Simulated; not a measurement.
# Se2CrCu, BLYP: a self-consistent calculation at fixed positions

Program: an electronic-structure code (development build), plane waves with its own PAW datasets. The cell is strained, with displaced atoms. It was generated, and needn't be a real material.

## Input

Lengths are in Å, energies in eV and positions fractional. Keys for the starting density, mixing and convergence are left out.

```yaml
crystal:
  lattice:
    - [3.684003, -0.000946, -0.004913]
    - [-1.842821, 3.190746, 0.00198]
    - [-1.850903, 1.062931, 6.473697]
  atoms:
    - { symbol: Se, position: [0.297795, 0.760226, 0.787072] }
    - { symbol: Cr, position: [0.006073, 0.01644, 0.003969] }
    - { symbol: Cu, position: [0.154699, 0.867687, 0.422507] }
    - { symbol: Se, position: [0.713222, 0.256673, 0.21874] }
kpoints:
  mp_grid: { grid: [6, 6, 3], shift: [0.5, 0.5, 0.0] }
magnetization:
  spin_polarized: false
scf:
  occupations: { method: fermi_dirac }
  lower_state_search: "off"
hamiltonian:
  pseudopotentials: { kind: paw }
  xc: blyp
basis:
  ecutwfc: 420
```

## Result

- Free energy: -20979.5532 eV per cell, -5244.8883 eV per atom (its zero depends on the PAW datasets)
- Energy extrapolated to zero smearing: -20979.4476 eV per cell
- Valence electrons: 65
- k-points at the start of the run: 54
- Spin: not polarised

Electrons near each atom are the smooth valence density's integral over a sphere (radii in Å: Se 1.40, Cr 1.40, Cu 1.40). The spheres may overlap, only waves up to 11 Å⁻¹ are summed, and the values aren't ionic charges.

| Atom | Electrons |
|---|---|
| Se 1 | 15.14 |
| Cr 2 | 13.36 |
| Cu 3 | 18.58 |
| Se 4 | 15.27 |

Long-wave Fourier components of the smooth valence density, as its integral over the cell times exp(-iG·r), in electrons:

| h k l | d, Å | Re | Im |
|---|---|---|---|
| 0 0 1 | 6.471 | 3.11 | -8.69 |
| 0 0 2 | 3.236 | -2.50 | 12.7 |
| 1 -1 -1 | 3.150 | 20.4 | 12.1 |
| 0 1 0 | 3.148 | 19.9 | 9.95 |
| 1 0 0 | 3.146 | 12.2 | -12.4 |
| 1 0 -1 | 3.033 | -14.1 | 14.8 |
| 0 1 1 | 3.030 | -15.6 | -13.9 |
| 1 -1 0 | 3.030 | -15.2 | -14.0 |
| 1 -1 -2 | 2.669 | 15.4 | -2.80 |
| 0 1 -1 | 2.666 | 15.3 | -5.99 |
| 1 0 1 | 2.663 | 14.1 | 4.92 |
| 1 0 -2 | 2.468 | 0.17 | -12.2 |
| 0 1 2 | 2.465 | -3.10 | 12.3 |
| 1 -1 1 | 2.463 | -3.78 | 13.1 |

This state isn't known to be the ground state.
